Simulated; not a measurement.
# Bi2Br3Rb2, PBE: a self-consistent calculation at fixed positions

Program: an electronic-structure code (development build), plane waves with its own PAW datasets. The cell is a crystal's, with a point defect. It was generated, and needn't be a real material.

## Input

Lengths are in Å, energies in eV and positions fractional. Keys for the starting density, mixing and convergence are left out.

```yaml
crystal:
  lattice:
    - [-0.047017, 4.433571, 0.015303]
    - [7.631985, -2.298236, -0.012506]
    - [0.004915, -0.02684, -8.157575]
  atoms:
    - { symbol: Bi, position: [0.086959, 0.190616, 0.256645] }
    - { symbol: Bi, position: [0.88957, 0.800593, 0.755964] }
    - { symbol: Br, position: [0.021056, 0.028182, 0.996693] }
    - { symbol: Br, position: [0.955004, 0.988206, 0.481013] }
    - { symbol: Br, position: [0.661514, 0.420773, 0.25361] }
    - { symbol: Rb, position: [0.600949, 0.271906, 0.724973] }
    - { symbol: Rb, position: [0.357278, 0.739121, 0.236119] }
kpoints:
  mp_grid: { grid: [4, 3, 3], shift: [0.0, 0.5, 0.0] }
magnetization:
  spin_polarized: false
scf:
  occupations: { method: fermi_dirac }
  lower_state_search: "off"
hamiltonian:
  pseudopotentials: { kind: paw }
  xc: pbe
basis:
  ecutwfc: 420
```

## Result

- Free energy: -39677.3763 eV per cell, -5668.1966 eV per atom (its zero depends on the PAW datasets)
- Energy extrapolated to zero smearing: -39677.3054 eV per cell
- Valence electrons: 69
- k-points at the start of the run: 19
- Spin: not polarised

Electrons near each atom are the smooth valence density's integral over a sphere (radii in Å: Bi 1.40, Br 1.40, Rb 1.40). The spheres may overlap, only waves up to 11 Å⁻¹ are summed, and the values aren't ionic charges.

| Atom | Electrons |
|---|---|
| Bi 1 | 13.12 |
| Bi 2 | 12.90 |
| Br 3 | 6.29 |
| Br 4 | 6.33 |
| Br 5 | 6.16 |
| Rb 6 | 7.44 |
| Rb 7 | 7.46 |

Long-wave Fourier components of the smooth valence density, as its integral over the cell times exp(-iG·r), in electrons:

| h k l | d, Å | Re | Im |
|---|---|---|---|
| 0 0 1 | 8.157 | -0.68 | -6.78 |
| 0 1 0 | 7.607 | 14.1 | -3.01 |
| 0 1 1 | 5.567 | -12.0 | 4.48 |
| 0 1 -1 | 5.560 | 12.3 | -1.97 |
| 1 -1 0 | 4.280 | 19.5 | -3.86 |
| 1 0 0 | 4.232 | 15.1 | 4.69 |
| 0 0 2 | 4.079 | -27.4 | 0.36 |
| 0 2 0 | 3.804 | -15.3 | 2.33 |
| 1 -1 -1 | 3.801 | -15.2 | -1.23 |
| 1 -1 1 | 3.780 | 15.5 | 1.31 |
| 1 0 -1 | 3.766 | 15.4 | -2.06 |
| 1 0 1 | 3.747 | -14.3 | -2.17 |
| 0 1 2 | 3.596 | 4.78 | 2.54 |
| 0 1 -2 | 3.593 | 5.92 | -0.76 |

This state isn't known to be the ground state.
